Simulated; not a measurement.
# Yb2Au4, PBE +U: a self-consistent calculation at fixed positions

Program: an electronic-structure code (development build), plane waves with its own PAW datasets. The cell matches entry 1510478 of the Crystallography Open Database, at 0.992 times its volume per atom.

## Input

Lengths are in Å, energies in eV and positions fractional. Keys for the starting density, mixing and convergence are left out.

```yaml
crystal:
  lattice:
    - [0.0, 0.0, 8.86749022]
    - [3.62040147, 0.0, 0.0]
    - [0.0, 3.62040147, 0.0]
  atoms:
    - { symbol: Yb, position: [0.0, 0.0, 0.0] }
    - { symbol: Yb, position: [0.5, 0.5, 0.5] }
    - { symbol: Au, position: [0.325, 0.0, 0.0] }
    - { symbol: Au, position: [0.825, 0.5, 0.5] }
    - { symbol: Au, position: [0.175, 0.5, 0.5] }
    - { symbol: Au, position: [0.675, 0.0, 0.0] }
kpoints:
  mp_grid: { grid: [2, 5, 5], shift: [0.5, 0.5, 0.5] }
magnetization:
  spin_polarized: true
scf:
  occupations: { method: fermi_dirac, width: 0.0421 }
hamiltonian:
  pseudopotentials: { kind: paw }
  xc: pbe
  hubbard:
    projectors: all-electron-ortho-atomic
    sites: [{ species: Yb, l: f, u_eff: 5.57 }]
basis:
  ecutwfc: 420
```

## Result

- Free energy: -80189.9893 eV per cell, -13364.9982 eV per atom (its zero depends on the PAW datasets)
- Energy extrapolated to zero smearing: -80189.9819 eV per cell
- Valence electrons: 124
- k-points at the start of the run: 6
- Spin: collinear, with every site's spin moment under 0.01 μB

Electrons near each atom are the smooth valence density's integral over a sphere (radii in Å: Yb 1.40, Au 1.40). The spheres may overlap, only waves up to 11 Å⁻¹ are summed, and the values aren't ionic charges.

| Atom | Electrons |
|---|---|
| Yb 1 | 22.30 |
| Yb 2 | 22.30 |
| Au 3 | 17.94 |
| Au 4 | 17.94 |
| Au 5 | 17.94 |
| Au 6 | 17.94 |

Long-wave Fourier components of the smooth valence density, as its integral over the cell times exp(-iG·r), in electrons:

| h k l | d, Å | Re | Im |
|---|---|---|---|
| 2 0 0 | 4.434 | 4.14 | 0.00 |
| 1 0 1 | 3.352 | 11.8 | 0.00 |
| 1 0 -1 | 3.352 | 11.8 | 0.00 |
| 1 1 0 | 3.352 | 11.8 | 0.00 |
| 1 -1 0 | 3.352 | 11.8 | 0.00 |
| 0 1 1 | 2.560 | 69.7 | 0.00 |
| 0 1 -1 | 2.560 | 69.7 | 0.00 |
| 3 0 1 | 2.290 | 61.4 | 0.00 |
| 3 0 -1 | 2.290 | 61.4 | 0.00 |
| 3 1 0 | 2.290 | 61.4 | 0.00 |
| 3 -1 0 | 2.290 | 61.4 | 0.00 |
| 2 1 1 | 2.217 | 7.15 | 0.00 |
| 2 1 -1 | 2.217 | 7.15 | 0.00 |
| 2 -1 1 | 2.217 | 7.15 | 0.00 |

This state isn't known to be the ground state.
